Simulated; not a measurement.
# Li2SSeH2, Hartree-Fock: a self-consistent calculation at fixed positions

Program: an electronic-structure code (development build), plane waves with its own PAW datasets. The cell is a crystal's, with a point defect. It was generated, and needn't be a real material.

## Input

Lengths are in Å, energies in eV and positions fractional. Keys for the starting density, mixing and convergence are left out.

```yaml
crystal:
  lattice:
    - [-6.20411, 0.001279, -0.001846]
    - [0.001411, -2.833033, 2.784657]
    - [0.000243, 2.825064, 2.776538]
  atoms:
    - { symbol: Li, position: [0.485271, 0.517566, 0.480189] }
    - { symbol: Li, position: [0.005705, 0.462177, 0.500987] }
    - { symbol: S, position: [0.245398, 0.439345, 0.978031] }
    - { symbol: Se, position: [0.761528, 0.953467, 0.491476] }
    - { symbol: H, position: [0.731822, 0.977465, 0.125269] }
    - { symbol: H, position: [0.234808, 0.116414, 0.000479] }
kpoints:
  mp_grid: { grid: [2, 3, 3], shift: [0, 0, 0] }
magnetization:
  spin_polarized: false
scf:
  occupations: { method: fermi_dirac, width: 0.0139 }
hamiltonian:
  pseudopotentials: { kind: paw }
  xc: hf
total_charge: -1
basis:
  ecutwfc: 420
```

## Result

The hybrid ran on the mesh above. Its free energy and density were then corrected to a 3×5×5 mesh, by adding the change that a PBE run showed between the two meshes.

- Free energy: -6751.7762 eV per cell, -1125.2960 eV per atom (its zero depends on the PAW datasets)
- Valence electrons: 31
- k-points at the start of the run: 10
- Spin: not polarised

Electrons near each atom are the smooth valence density's integral over a sphere (radii in Å: Li 1.40, S 1.32, Se 1.40, H 0.66). The spheres may overlap, only waves up to 11 Å⁻¹ are summed, and the values aren't ionic charges.

| Atom | Electrons |
|---|---|
| Li 1 | 2.80 |
| Li 2 | 2.91 |
| S 3 | 5.71 |
| Se 4 | 15.40 |
| H 5 | 0.75 |
| H 6 | 0.84 |

Long-wave Fourier components of the smooth valence density, as its integral over the cell times exp(-iG·r), in electrons:

| h k l | d, Å | Re | Im |
|---|---|---|---|
| 1 0 0 | 6.204 | 1.20 | 9.26 |
| 0 1 0 | 3.972 | 5.80 | 1.63 |
| 0 0 1 | 3.961 | -11.8 | -0.88 |
| 1 -1 0 | 3.346 | 5.80 | 15.1 |
| 1 1 0 | 3.344 | -4.39 | 14.1 |
| 1 0 -1 | 3.338 | -2.27 | -14.9 |
| 1 0 1 | 3.338 | 0.70 | -14.4 |
| 2 0 0 | 3.102 | -11.4 | 1.37 |
| 0 1 -1 | 2.829 | -8.33 | -3.01 |
| 0 1 1 | 2.781 | -7.32 | -5.09 |
| 1 -1 1 | 2.575 | -1.65 | -8.38 |
| 1 1 -1 | 2.574 | 0.18 | -7.24 |
| 1 -1 -1 | 2.538 | -3.03 | -7.66 |
| 1 1 1 | 2.537 | 1.55 | -7.46 |

This state isn't known to be the ground state.
